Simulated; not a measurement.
# CeFe5, a composed functional: a self-consistent calculation at fixed positions

Program: an electronic-structure code (development build), plane waves with its own PAW datasets. The cell is strained, with displaced atoms. It was generated, and needn't be a real material.

## Input

Lengths are in Å, energies in eV and positions fractional. Keys for the starting density, mixing and convergence are left out.

```yaml
crystal:
  lattice:
    - [2.409667, 4.192628, -0.057062]
    - [-2.468823, 4.226782, -0.05263]
    - [-0.003648, -0.052124, 4.003452]
  atoms:
    - { symbol: Ce, position: [0.005263, 0.993976, 0.013212] }
    - { symbol: Fe, position: [0.316751, 0.331692, 0.995781] }
    - { symbol: Fe, position: [0.67715, 0.663804, 0.997077] }
    - { symbol: Fe, position: [0.494291, 0.512439, 0.490942] }
    - { symbol: Fe, position: [0.510966, 0.014535, 0.504727] }
    - { symbol: Fe, position: [0.992215, 0.514487, 0.499387] }
kpoints:
  mp_grid: { grid: [4, 4, 5], shift: [0.0, 0.5, 0.5] }
magnetization:
  spin_polarized: false
scf:
  occupations: { method: fermi_dirac, width: 0.0157 }
  lower_state_search: "off"
hamiltonian:
  pseudopotentials: { kind: paw }
  xc:
    exchange: { pbe: { weight: 1.0, kappa: 0.635, mu: 0.222 } }
    correlation: { pbe: { weight: 1.0, beta: 0.0869 } }
basis:
  ecutwfc: 420
```

## Result

- Free energy: -28941.4803 eV per cell, -4823.5801 eV per atom (its zero depends on the PAW datasets)
- Energy extrapolated to zero smearing: -28941.4737 eV per cell
- Valence electrons: 92
- k-points at the start of the run: 40
- Spin: not polarised

Electrons near each atom are the smooth valence density's integral over a sphere (radii in Å: Ce 1.40, Fe 1.40). The spheres may overlap, only waves up to 11 Å⁻¹ are summed, and the values aren't ionic charges.

| Atom | Electrons |
|---|---|
| Ce 1 | 9.52 |
| Fe 2 | 16.10 |
| Fe 3 | 16.11 |
| Fe 4 | 16.07 |
| Fe 5 | 16.09 |
| Fe 6 | 16.17 |

Long-wave Fourier components of the smooth valence density, as its integral over the cell times exp(-iG·r), in electrons:

| h k l | d, Å | Re | Im |
|---|---|---|---|
| 0 1 0 | 4.247 | -19.6 | 1.13 |
| 1 1 0 | 4.208 | -21.2 | 1.66 |
| 1 0 0 | 4.195 | -17.5 | 0.64 |
| 0 0 1 | 4.002 | -6.28 | -0.39 |
| 1 1 -1 | 2.939 | 2.82 | -0.62 |
| 0 1 -1 | 2.929 | 4.02 | -1.27 |
| 1 0 -1 | 2.917 | 5.93 | -0.95 |
| 0 1 1 | 2.896 | 4.29 | -0.46 |
| 1 0 1 | 2.875 | 5.85 | -1.54 |
| 1 1 1 | 2.863 | 2.34 | -3.73 |
| 1 2 0 | 2.447 | 13.0 | 3.42 |
| 1 -1 0 | 2.439 | 12.7 | -0.61 |
| 2 1 0 | 2.417 | 12.1 | -1.31 |
| 0 2 0 | 2.123 | 19.2 | -4.70 |

This state isn't known to be the ground state.
